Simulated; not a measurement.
# CaIO2, r2SCAN0: a self-consistent calculation at fixed positions

Program: an electronic-structure code (development build), plane waves with its own PAW datasets. The cell is a known structure type with other elements put in, at an estimated volume. It was generated, and needn't be a real material.

## Input

Lengths are in Å, energies in eV and positions fractional. Keys for the starting density, mixing and convergence are left out.

```yaml
crystal:
  lattice:
    - [3.262209, 1.898052, 0.0]
    - [3.262209, -1.898052, 0.0]
    - [0.14209, 0.0, -6.460174]
  atoms:
    - { symbol: Ca, position: [0.0, 0.0, 0.0] }
    - { symbol: I, position: [0.5, 0.5, 0.5] }
    - { symbol: O, position: [0.3343, 0.3343, 0.2067] }
    - { symbol: O, position: [0.6657, 0.6657, 0.7933] }
kpoints:
  mp_grid: { grid: [3, 3, 2], shift: [0, 0, 0] }
magnetization:
  spin_polarized: false
scf:
  occupations: { method: fermi_dirac, width: 0.0422 }
hamiltonian:
  pseudopotentials: { kind: paw }
  xc: r2scan0
basis:
  ecutwfc: 500
```

## Result

The hybrid ran on the mesh above. Its free energy and density were then corrected to a 6×6×3 mesh, by adding the change that an r2SCAN run showed between the two meshes.

- Free energy: -10485.3807 eV per cell, -2621.3452 eV per atom (its zero depends on the PAW datasets)
- Valence electrons: 39
- k-points at the start of the run: 8
- Spin: not polarised

Electrons near each atom are the smooth valence density's integral over a sphere (radii in Å: Ca 1.40, I 1.40, O 0.95). The spheres may overlap, only waves up to 11 Å⁻¹ are summed, and the values aren't ionic charges.

| Atom | Electrons |
|---|---|
| Ca 1 | 8.30 |
| I 2 | 14.86 |
| O 3 | 5.57 |
| O 4 | 5.57 |

Long-wave Fourier components of the smooth valence density, as its integral over the cell times exp(-iG·r), in electrons:

| h k l | d, Å | Re | Im |
|---|---|---|---|
| 0 0 1 | 6.460 | -3.32 | 0.00 |
| 0 1 0 | 3.281 | -9.53 | 0.00 |
| 1 0 0 | 3.281 | -9.53 | 0.00 |
| 1 1 0 | 3.261 | 11.9 | 0.00 |
| 0 0 2 | 3.230 | 8.45 | 0.00 |
| 0 1 1 | 2.938 | 6.66 | 0.00 |
| 1 0 1 | 2.938 | 6.66 | 0.00 |
| 1 1 1 | 2.938 | 1.96 | 0.00 |
| 0 1 -1 | 2.912 | 21.2 | 0.00 |
| 1 0 -1 | 2.912 | 21.2 | 0.00 |
| 1 1 -1 | 2.886 | -12.6 | 0.00 |
| 1 1 2 | 2.321 | 18.9 | 0.00 |
| 0 1 2 | 2.315 | -3.64 | 0.00 |
| 1 0 2 | 2.315 | -3.64 | 0.00 |

This state isn't known to be the ground state.
